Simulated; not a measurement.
# NaF11Zr2Pd, PBE: a self-consistent calculation at fixed positions

Program: an electronic-structure code (development build), plane waves with its own PAW datasets. The cell is disordered. It was generated, and needn't be a real material.

## Input

Lengths are in Å, energies in eV and positions fractional. Keys for the starting density, mixing and convergence are left out.

```yaml
crystal:
  lattice:
    - [6.398542, 0.254233, 0.477319]
    - [0.227355, 5.978377, -1.155798]
    - [1.25341, -1.088952, 6.40176]
  atoms:
    - { symbol: Na, position: [0.693315, 0.002105, 0.185694] }
    - { symbol: F, position: [0.722474, 0.220641, 0.60284] }
    - { symbol: F, position: [0.769276, 0.573957, 0.543815] }
    - { symbol: F, position: [0.89188, 0.367951, 0.086779] }
    - { symbol: F, position: [0.788973, 0.887787, 0.706171] }
    - { symbol: F, position: [0.569338, 0.721093, 0.837769] }
    - { symbol: Zr, position: [0.199042, 0.886371, 0.765104] }
    - { symbol: Zr, position: [0.149211, 0.284538, 0.462425] }
    - { symbol: Pd, position: [0.434489, 0.54629, 0.13116] }
    - { symbol: F, position: [0.221102, 0.358081, 0.873127] }
    - { symbol: F, position: [0.785191, 0.490786, 0.826776] }
    - { symbol: F, position: [0.000529, 0.863886, 0.435766] }
    - { symbol: F, position: [0.737556, 0.212411, 0.883451] }
    - { symbol: F, position: [0.536304, 0.4602, 0.438693] }
    - { symbol: F, position: [0.989158, 0.609863, 0.982008] }
kpoints:
  mp_grid: { grid: [3, 3, 3], shift: [0.0, 0.5, 0.5] }
magnetization:
  spin_polarized: false
scf:
  occupations: { method: fermi_dirac }
  lower_state_search: "off"
hamiltonian:
  pseudopotentials: { kind: paw }
  xc: pbe
basis:
  ecutwfc: 420
```

## Result

- Free energy: -25692.1477 eV per cell, -1712.8098 eV per atom (its zero depends on the PAW datasets)
- Energy extrapolated to zero smearing: -25691.8776 eV per cell
- Valence electrons: 128
- k-points at the start of the run: 14
- Spin: not polarised

Electrons near each atom are the smooth valence density's integral over a sphere (radii in Å: Na 1.40, F 0.96, Zr 1.40, Pd 1.40). The spheres may overlap, only waves up to 11 Å⁻¹ are summed, and the values aren't ionic charges.

| Atom | Electrons |
|---|---|
| Na 1 | 8.14 |
| F 2 | 6.54 |
| F 3 | 6.51 |
| F 4 | 6.53 |
| F 5 | 6.51 |
| F 6 | 6.57 |
| Zr 7 | 9.39 |
| Zr 8 | 9.41 |
| Pd 9 | 16.73 |
| F 10 | 6.57 |
| F 11 | 6.54 |
| F 12 | 6.54 |
| F 13 | 6.51 |
| F 14 | 6.54 |
| F 15 | 6.54 |

Long-wave Fourier components of the smooth valence density, as its integral over the cell times exp(-iG·r), in electrons:

| h k l | d, Å | Re | Im |
|---|---|---|---|
| 1 0 0 | 6.128 | 0.52 | 19.5 |
| 0 0 1 | 5.951 | 8.26 | 13.0 |
| 0 1 0 | 5.658 | -23.8 | -0.50 |
| 0 1 -1 | 5.150 | -8.89 | -3.38 |
| 1 0 1 | 5.077 | -14.7 | 8.86 |
| 1 1 0 | 4.541 | 14.0 | -0.80 |
| 1 -1 1 | 4.165 | -1.95 | 6.22 |
| 1 -1 0 | 3.857 | 9.39 | 6.25 |
| 1 0 -1 | 3.755 | 1.97 | -9.86 |
| 1 1 -1 | 3.752 | -11.3 | 5.94 |
| 0 1 1 | 3.508 | -14.6 | 9.16 |
| 1 1 1 | 3.483 | 8.85 | -6.97 |
| 0 1 -2 | 3.152 | -21.7 | -11.1 |
| 2 0 1 | 3.122 | 12.5 | -13.9 |

This state isn't known to be the ground state.
